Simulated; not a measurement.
# S3Ni3, BLYP: a self-consistent calculation at fixed positions

Program: an electronic-structure code (development build), plane waves with its own PAW datasets. The cell is a crystal's, with a point defect. It was generated, and needn't be a real material.

## Input

Lengths are in Å, energies in eV and positions fractional. Keys for the starting density, mixing and convergence are left out.

```yaml
crystal:
  lattice:
    - [5.824739, -0.04921, -0.040275]
    - [-2.65208, 5.254893, 0.060362]
    - [0.579179, 1.009669, 2.97904]
  atoms:
    - { symbol: S, position: [0.050569, 0.377269, 0.968009] }
    - { symbol: Ni, position: [0.660457, 0.653717, 0.357628] }
    - { symbol: Ni, position: [0.378373, 0.04527, 0.887144] }
    - { symbol: Ni, position: [0.283141, 0.306137, 0.331558] }
    - { symbol: S, position: [0.762162, 0.012015, 0.69185] }
    - { symbol: S, position: [0.963558, 0.7102, 0.70251] }
kpoints:
  mp_grid: { grid: [4, 4, 6], shift: [0.0, 0.5, 0.5] }
magnetization:
  spin_polarized: false
scf:
  occupations: { method: cold, width: 0.1689 }
  lower_state_search: "off"
hamiltonian:
  pseudopotentials: { kind: paw }
  xc: blyp
basis:
  ecutwfc: 420
```

## Result

- Free energy: -20261.7289 eV per cell, -3376.9548 eV per atom (its zero depends on the PAW datasets)
- Energy extrapolated to zero smearing: -20261.7295 eV per cell
- Valence electrons: 72
- k-points at the start of the run: 48
- Spin: not polarised

Electrons near each atom are the smooth valence density's integral over a sphere (radii in Å: S 1.32, Ni 1.38). The spheres may overlap, only waves up to 11 Å⁻¹ are summed, and the values aren't ionic charges.

| Atom | Electrons |
|---|---|
| S 1 | 5.53 |
| Ni 2 | 17.81 |
| Ni 3 | 17.41 |
| Ni 4 | 17.96 |
| S 5 | 5.39 |
| S 6 | 5.44 |

Long-wave Fourier components of the smooth valence density, as its integral over the cell times exp(-iG·r), in electrons:

| h k l | d, Å | Re | Im |
|---|---|---|---|
| 1 -1 0 | 4.999 | 21.8 | -8.44 |
| 0 1 0 | 4.940 | 0.87 | -5.55 |
| 1 0 0 | 4.925 | -14.8 | -9.25 |
| 0 1 1 | 3.027 | 12.8 | 14.1 |
| 1 0 1 | 2.986 | 0.80 | -4.94 |
| 0 0 1 | 2.975 | -4.00 | -8.31 |
| 1 -2 0 | 2.877 | -20.7 | -11.1 |
| 2 -1 0 | 2.869 | -12.9 | 11.4 |
| 1 1 0 | 2.836 | -31.0 | -7.79 |
| 1 -1 -1 | 2.579 | -27.5 | 17.7 |
| 1 1 1 | 2.578 | -4.24 | 2.54 |
| 1 -1 1 | 2.534 | -11.4 | -31.9 |
| 2 -2 0 | 2.499 | 13.2 | 11.7 |
| 0 2 0 | 2.470 | -3.10 | -9.44 |

This state isn't known to be the ground state.
